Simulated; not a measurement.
# Co2VGa, PBE0: a self-consistent calculation at fixed positions

Program: an electronic-structure code (development build), plane waves with its own PAW datasets. The cell is strained, with displaced atoms. It was generated, and needn't be a real material.

## Input

Lengths are in Å, energies in eV and positions fractional. Keys for the starting density, mixing and convergence are left out.

```yaml
crystal:
  lattice:
    - [-0.111706, 2.900212, 2.876084]
    - [2.711241, -0.011347, 2.775725]
    - [2.751652, 2.840263, -0.051758]
  atoms:
    - { symbol: Co, position: [0.249747, 0.198544, 0.265259], spin: 3.0 }
    - { symbol: Co, position: [0.709553, 0.741002, 0.806469], spin: 3.0 }
    - { symbol: V, position: [0.516304, 0.48843, 0.473077], spin: 2.0 }
    - { symbol: Ga, position: [0.97759, 0.996902, 0.025146] }
kpoints:
  mp_grid: { grid: [5, 6, 6], shift: [0, 0, 0] }
magnetization:
  spin_polarized: true
scf:
  occupations: { method: gaussian, width: 0.0276 }
hamiltonian:
  pseudopotentials: { kind: paw }
  xc: pbe0
basis:
  ecutwfc: 420
```

## Result

- Free energy: -16943.9094 eV per cell, -4235.9774 eV per atom (its zero depends on the PAW datasets)
- Energy extrapolated to zero smearing: -16943.9094 eV per cell
- Valence electrons: 60
- k-points at the start of the run: 92
- Spin: collinear
- Total spin moment of the cell: about 2.0 μB

Electrons near each atom are the smooth valence density's integral over a sphere (radii in Å: Co 1.39, V 1.40, Ga 1.40). The spheres may overlap, only waves up to 11 Å⁻¹ are summed, and the values aren't ionic charges. The spin moments are the program's own, from other spheres that don't overlap.

| Atom | Electrons | Spin moment, μB |
|---|---|---|
| Co 1 | 17.18 | 1.48 |
| Co 2 | 17.24 | 1.41 |
| V 3 | 12.66 | -0.53 |
| Ga 4 | 12.71 | -0.01 |

Long-wave Fourier components of the smooth valence density, as the integral over the cell of the density times exp(-iG·r), in electrons:

| h k l | d, Å | Re | Im |
|---|---|---|---|
| 1 0 0 | 3.382 | -2.71 | 1.89 |
| 0 0 1 | 3.289 | 4.09 | -3.79 |
| 0 1 0 | 3.225 | 4.21 | 0.22 |
| 1 1 1 | 3.207 | -2.72 | -1.53 |
| 1 0 1 | 2.875 | -7.70 | 2.82 |
| 1 1 0 | 2.848 | -6.65 | -6.57 |
| 0 1 1 | 2.784 | -7.19 | 1.53 |
| 1 0 -1 | 2.046 | 30.0 | 7.06 |
| 2 1 1 | 2.040 | 31.7 | 5.47 |
| 1 -1 0 | 2.025 | 31.2 | -1.31 |
| 0 1 -1 | 2.007 | 30.0 | 8.43 |
| 1 1 2 | 1.976 | 30.1 | -1.82 |
| 1 2 1 | 1.940 | 29.2 | 6.27 |
| 2 0 1 | 1.756 | 3.49 | 1.00 |

This state isn't known to be the ground state.
